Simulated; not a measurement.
# La2Co2AlC, r2SCAN: a self-consistent calculation at fixed positions

Program: an electronic-structure code (development build), plane waves with its own PAW datasets. The cell is strained, with displaced atoms. It was generated, and needn't be a real material.

## Input

Lengths are in Å, energies in eV and positions fractional. Keys for the starting density, mixing and convergence are left out.

```yaml
crystal:
  lattice:
    - [-2.024434, 2.948506, 4.674529]
    - [4.22074, -0.055295, 0.116304]
    - [1.943607, 3.148048, -4.845974]
  atoms:
    - { symbol: La, position: [0.181926, 0.677827, 0.809203] }
    - { symbol: La, position: [0.806088, 0.309139, 0.182925] }
    - { symbol: Co, position: [0.28488, 0.005883, 0.302137] }
    - { symbol: Co, position: [0.709852, 0.997845, 0.717122] }
    - { symbol: Al, position: [0.501772, 0.496933, 0.498365] }
    - { symbol: C, position: [0.991619, 0.996601, 0.99429] }
kpoints:
  mp_grid: { grid: [4, 5, 4], shift: [0.0, 0.0, 0.5] }
magnetization:
  spin_polarized: false
scf:
  occupations: { method: fermi_dirac }
  lower_state_search: "off"
hamiltonian:
  pseudopotentials: { kind: paw }
  xc: r2scan
basis:
  ecutwfc: 500
```

## Result

- Free energy: -23586.0523 eV per cell, -3931.0087 eV per atom (its zero depends on the PAW datasets)
- Energy extrapolated to zero smearing: -23585.9901 eV per cell
- Valence electrons: 63
- k-points at the start of the run: 40
- Spin: not polarised

Electrons near each atom are the smooth valence density's integral over a sphere (radii in Å: La 1.40, Co 1.39, Al 1.40, C 1.06). The spheres may overlap, only waves up to 11 Å⁻¹ are summed, and the values aren't ionic charges.

| Atom | Electrons |
|---|---|
| La 1 | 8.16 |
| La 2 | 8.18 |
| Co 3 | 17.04 |
| Co 4 | 17.27 |
| Al 5 | 2.23 |
| C 6 | 3.99 |

Long-wave Fourier components of the smooth valence density, as its integral over the cell times exp(-iG·r), in electrons:

| h k l | d, Å | Re | Im |
|---|---|---|---|
| 0 0 1 | 5.273 | -0.70 | 0.73 |
| 1 0 0 | 5.024 | 0.07 | 0.29 |
| 1 0 -1 | 4.808 | 25.1 | 2.23 |
| 0 1 0 | 3.938 | 25.6 | -0.49 |
| 1 -1 -1 | 3.788 | 25.6 | 2.67 |
| 1 -1 0 | 3.506 | -12.1 | -0.07 |
| 0 1 1 | 3.427 | -14.0 | 0.11 |
| 1 0 1 | 3.044 | -11.3 | 1.73 |
| 0 1 -1 | 2.939 | 2.16 | -0.23 |
| 1 0 -2 | 2.901 | -12.3 | -0.96 |
| 1 1 0 | 2.808 | 1.22 | 0.52 |
| 2 0 -1 | 2.776 | -9.38 | -0.62 |
| 1 -1 -2 | 2.774 | -0.13 | -1.50 |
| 2 -1 -1 | 2.737 | 3.10 | -0.31 |

This state isn't known to be the ground state.
